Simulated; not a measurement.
# YV3B, PBE: a self-consistent calculation at fixed positions

Program: an electronic-structure code (development build), plane waves with its own PAW datasets. The cell is a known structure type with other elements put in, at an estimated volume. It was generated, and needn't be a real material.

## Input

Lengths are in Å, energies in eV and positions fractional. Keys for the starting density, mixing and convergence are left out.

```yaml
crystal:
  lattice:
    - [4.13637647, 0.0, 0.0]
    - [0.0, 4.13637647, 0.0]
    - [0.0, 0.0, 4.13637647]
  atoms:
    - { symbol: "Y", position: [0.0, 0.0, 0.0] }
    - { symbol: V, position: [0.0, 0.5, 0.5], spin: 2.0 }
    - { symbol: V, position: [0.5, 0.0, 0.5], spin: -2.0 }
    - { symbol: V, position: [0.5, 0.5, 0.0], spin: -2.0 }
    - { symbol: B, position: [0.5, 0.5, 0.5] }
kpoints:
  mp_grid: { grid: [4, 4, 4], shift: [0.0, 0.0, 0.0] }
magnetization:
  spin_polarized: true
scf:
  occupations: { method: fermi_dirac }
hamiltonian:
  pseudopotentials: { kind: paw }
  xc: pbe
basis:
  ecutwfc: 420
```

## Result

- Free energy: -12740.4245 eV per cell, -2548.0849 eV per atom (its zero depends on the PAW datasets)
- Energy extrapolated to zero smearing: -12740.3010 eV per cell
- Valence electrons: 53
- k-points at the start of the run: 18
- Spin: collinear
- Total spin moment of the cell: about -0.2 μB

Electrons near each atom are the smooth valence density's integral over a sphere (radii in Å: Y 1.40, V 1.40, B 1.15). The spheres may overlap, only waves up to 11 Å⁻¹ are summed, and the values aren't ionic charges. The spin moments are the program's own, from other spheres that don't overlap.

| Atom | Electrons | Spin moment, μB |
|---|---|---|
| Y 1 | 9.24 | -0.01 |
| V 2 | 12.50 | 0.47 |
| V 3 | 12.49 | -0.29 |
| V 4 | 12.49 | -0.29 |
| B 5 | 3.45 | 0.00 |

Long-wave Fourier components of the smooth valence density, as its integral over the cell times exp(-iG·r), in electrons:

| h k l | d, Å | Re | Im |
|---|---|---|---|
| 0 0 1 | 4.136 | -5.01 | 0.00 |
| 0 1 0 | 4.136 | -5.01 | 0.00 |
| 1 0 0 | 4.136 | -5.00 | 0.00 |
| 0 1 1 | 2.925 | -1.58 | 0.00 |
| 0 1 -1 | 2.925 | -1.58 | 0.00 |
| 1 0 1 | 2.925 | -1.58 | 0.00 |
| 1 0 -1 | 2.925 | -1.58 | 0.00 |
| 1 1 0 | 2.925 | -1.58 | 0.00 |
| 1 -1 0 | 2.925 | -1.58 | 0.00 |
| 1 1 1 | 2.388 | 23.5 | 0.00 |
| 1 1 -1 | 2.388 | 23.5 | 0.00 |
| 1 -1 1 | 2.388 | 23.5 | 0.00 |
| 1 -1 -1 | 2.388 | 23.5 | 0.00 |
| 0 0 2 | 2.068 | 21.3 | 0.00 |

This state isn't known to be the ground state.
